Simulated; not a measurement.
# Nb6Tl2, PBE: a self-consistent calculation at fixed positions

Program: an electronic-structure code (development build), plane waves with its own PAW datasets. The cell matches entry 1521727 of the Crystallography Open Database, at 0.998 times its volume per atom.

## Input

Lengths are in Å, energies in eV and positions fractional. Keys for the starting density, mixing and convergence are left out.

```yaml
crystal:
  lattice:
    - [5.293569, 0.0, 0.0]
    - [0.0, 5.293569, 0.0]
    - [0.0, 0.0, 5.293569]
  atoms:
    - { symbol: Nb, position: [0.25, 0.0, 0.5] }
    - { symbol: Nb, position: [0.5, 0.75, 0.0] }
    - { symbol: Nb, position: [0.75, 0.0, 0.5] }
    - { symbol: Nb, position: [0.5, 0.25, 0.0] }
    - { symbol: Nb, position: [0.0, 0.5, 0.75] }
    - { symbol: Nb, position: [0.0, 0.5, 0.25] }
    - { symbol: Tl, position: [0.0, 0.0, 0.0] }
    - { symbol: Tl, position: [0.5, 0.5, 0.5] }
kpoints:
  mp_grid: { grid: [4, 4, 4], shift: [0.5, 0.5, 0.5] }
magnetization:
  spin_polarized: false
scf:
  occupations: { method: fermi_dirac }
  lower_state_search: "off"
hamiltonian:
  pseudopotentials: { kind: paw }
  xc: pbe
basis:
  ecutwfc: 420
```

## Result

- Free energy: -50200.5086 eV per cell, -6275.0636 eV per atom (its zero depends on the PAW datasets)
- Energy extrapolated to zero smearing: -50200.3259 eV per cell
- Valence electrons: 104
- k-points at the start of the run: 4
- Spin: not polarised

Electrons near each atom are the smooth valence density's integral over a sphere (radii in Å: Nb 1.40, Tl 1.40). The spheres may overlap, only waves up to 11 Å⁻¹ are summed, and the values aren't ionic charges.

| Atom | Electrons |
|---|---|
| Nb 1 | 11.44 |
| Nb 2 | 11.44 |
| Nb 3 | 11.44 |
| Nb 4 | 11.44 |
| Nb 5 | 11.44 |
| Nb 6 | 11.44 |
| Tl 7 | 11.71 |
| Tl 8 | 11.71 |

Long-wave Fourier components of the smooth valence density, as its integral over the cell times exp(-iG·r), in electrons:

| h k l | d, Å | Re | Im |
|---|---|---|---|
| 0 1 1 | 3.743 | 0.11 | 0.00 |
| 0 1 -1 | 3.743 | 0.11 | 0.00 |
| 1 0 1 | 3.743 | 0.11 | 0.00 |
| 1 0 -1 | 3.743 | 0.11 | 0.00 |
| 1 1 0 | 3.743 | 0.11 | 0.00 |
| 1 -1 0 | 3.743 | 0.11 | 0.00 |
| 0 0 2 | 2.647 | 23.6 | 0.00 |
| 0 2 0 | 2.647 | 23.6 | 0.00 |
| 2 0 0 | 2.647 | 23.6 | 0.00 |
| 0 1 2 | 2.367 | 19.7 | 0.00 |
| 0 1 -2 | 2.367 | 19.7 | 0.00 |
| 0 2 1 | 2.367 | -19.7 | 0.00 |
| 0 2 -1 | 2.367 | -19.7 | 0.00 |
| 1 0 2 | 2.367 | -19.7 | 0.00 |

This state isn't known to be the ground state.
